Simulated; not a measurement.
# Zr2N2Br2, r2SCAN: a self-consistent calculation at fixed positions

Program: an electronic-structure code (development build), plane waves with its own PAW datasets. The cell is strained, with displaced atoms. It was generated, and needn't be a real material.

## Input

Lengths are in Å, energies in eV and positions fractional. Keys for the starting density, mixing and convergence are left out.

```yaml
crystal:
  lattice:
    - [4.064186, 0.099123, -0.102266]
    - [0.086239, 3.675824, 0.038081]
    - [-0.216184, 0.092527, 8.363826]
  atoms:
    - { symbol: Zr, position: [0.978082, 0.539604, 0.081863] }
    - { symbol: Zr, position: [0.456202, 0.963608, 0.912353] }
    - { symbol: "N", position: [0.957855, 0.007681, 0.981563] }
    - { symbol: "N", position: [0.530256, 0.491283, 0.039299] }
    - { symbol: Br, position: [0.023728, 0.973213, 0.376751] }
    - { symbol: Br, position: [0.493402, 0.506412, 0.662929] }
kpoints:
  mp_grid: { grid: [5, 5, 2], shift: [0.5, 0.5, 0.0] }
magnetization:
  spin_polarized: false
scf:
  occupations: { method: cold, width: 0.0159 }
  lower_state_search: "off"
hamiltonian:
  pseudopotentials: { kind: paw }
  xc: r2scan
basis:
  ecutwfc: 500
```

## Result

- Free energy: -14754.1853 eV per cell, -2459.0309 eV per atom (its zero depends on the PAW datasets)
- Energy extrapolated to zero smearing: -14754.1853 eV per cell
- Valence electrons: 48
- k-points at the start of the run: 26
- Spin: not polarised

Electrons near each atom are the smooth valence density's integral over a sphere (radii in Å: Zr 1.40, N 1.02, Br 1.40). The spheres may overlap, only waves up to 11 Å⁻¹ are summed, and the values aren't ionic charges.

| Atom | Electrons |
|---|---|
| Zr 1 | 10.86 |
| Zr 2 | 10.39 |
| N 3 | 5.24 |
| N 4 | 5.23 |
| Br 5 | 6.06 |
| Br 6 | 6.11 |

Long-wave Fourier components of the smooth valence density, as its integral over the cell times exp(-iG·r), in electrons:

| h k l | d, Å | Re | Im |
|---|---|---|---|
| 0 0 1 | 8.354 | 19.9 | 0.59 |
| 0 0 2 | 4.177 | 13.6 | -0.14 |
| 1 0 0 | 4.057 | 0.14 | 0.11 |
| 1 0 -1 | 3.726 | -1.71 | 13.4 |
| 0 1 0 | 3.672 | -0.03 | 3.86 |
| 1 0 1 | 3.577 | 0.86 | -9.87 |
| 0 1 1 | 3.391 | -0.42 | 4.30 |
| 0 1 -1 | 3.333 | -0.96 | -0.54 |
| 1 0 -2 | 2.988 | -0.38 | 3.58 |
| 1 0 2 | 2.838 | 4.34 | -1.24 |
| 1 1 0 | 2.791 | 1.50 | -1.68 |
| 0 1 2 | 2.790 | 0.87 | 17.1 |
| 0 0 3 | 2.785 | 9.77 | -2.87 |
| 0 1 -2 | 2.727 | 1.41 | -14.6 |

This state isn't known to be the ground state.
